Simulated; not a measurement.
# B4Lu2, r2SCAN: a self-consistent calculation at fixed positions

Program: an electronic-structure code (development build), plane waves with its own PAW datasets. The cell is strained, with displaced atoms. It was generated, and needn't be a real material.

## Input

Lengths are in Å, energies in eV and positions fractional. Keys for the starting density, mixing and convergence are left out.

```yaml
crystal:
  lattice:
    - [3.118961, 0.131432, -3.504766]
    - [-1.584734, 2.923184, -0.121744]
    - [3.227592, -0.127035, 3.599859]
  atoms:
    - { symbol: B, position: [0.385556, 0.69996, 0.914814] }
    - { symbol: B, position: [0.921148, 0.702125, 0.434704] }
    - { symbol: B, position: [0.082889, 0.36123, 0.614307] }
    - { symbol: B, position: [0.594699, 0.298267, 0.089434] }
    - { symbol: Lu, position: [0.93481, 0.972481, 0.96061] }
    - { symbol: Lu, position: [0.491694, 0.02434, 0.489011] }
kpoints:
  mp_grid: { grid: [4, 6, 4], shift: [0.0, 0.5, 0.0] }
magnetization:
  spin_polarized: false
scf:
  occupations: { method: gaussian, width: 0.065 }
  lower_state_search: "off"
hamiltonian:
  pseudopotentials: { kind: paw }
  xc: r2scan
basis:
  ecutwfc: 500
```

## Result

- Free energy: -30116.2952 eV per cell, -5019.3825 eV per atom (its zero depends on the PAW datasets)
- Energy extrapolated to zero smearing: -30116.2938 eV per cell
- Valence electrons: 62
- k-points at the start of the run: 48
- Spin: not polarised

Electrons near each atom are the smooth valence density's integral over a sphere (radii in Å: B 1.15, Lu 1.40). The spheres may overlap, only waves up to 11 Å⁻¹ are summed, and the values aren't ionic charges.

| Atom | Electrons |
|---|---|
| B 1 | 3.16 |
| B 2 | 3.06 |
| B 3 | 3.18 |
| B 4 | 3.11 |
| Lu 5 | 23.43 |
| Lu 6 | 23.27 |

Long-wave Fourier components of the smooth valence density, as the integral over the cell of the density times exp(-iG·r), in electrons:

| h k l | d, Å | Re | Im |
|---|---|---|---|
| 1 0 0 | 4.400 | -1.31 | 6.91 |
| 0 0 1 | 4.371 | -0.47 | 4.16 |
| 1 0 -1 | 3.545 | 30.5 | 1.96 |
| 0 1 -1 | 3.092 | 0.95 | 2.57 |
| 0 1 0 | 2.919 | 31.3 | 0.60 |
| 1 -1 0 | 2.918 | -1.11 | 0.47 |
| 1 0 1 | 2.791 | 27.3 | 12.3 |
| 1 -1 1 | 2.784 | 27.0 | 12.0 |
| 1 1 -1 | 2.335 | 29.4 | 2.34 |
| 0 1 -2 | 2.256 | 28.9 | -8.31 |
| 2 0 0 | 2.200 | 24.1 | 11.5 |
| 0 0 2 | 2.186 | 26.8 | 8.12 |
| 2 0 -1 | 2.181 | -2.41 | 6.84 |
| 1 -1 -1 | 2.180 | 28.0 | 1.98 |

This state isn't known to be the ground state.
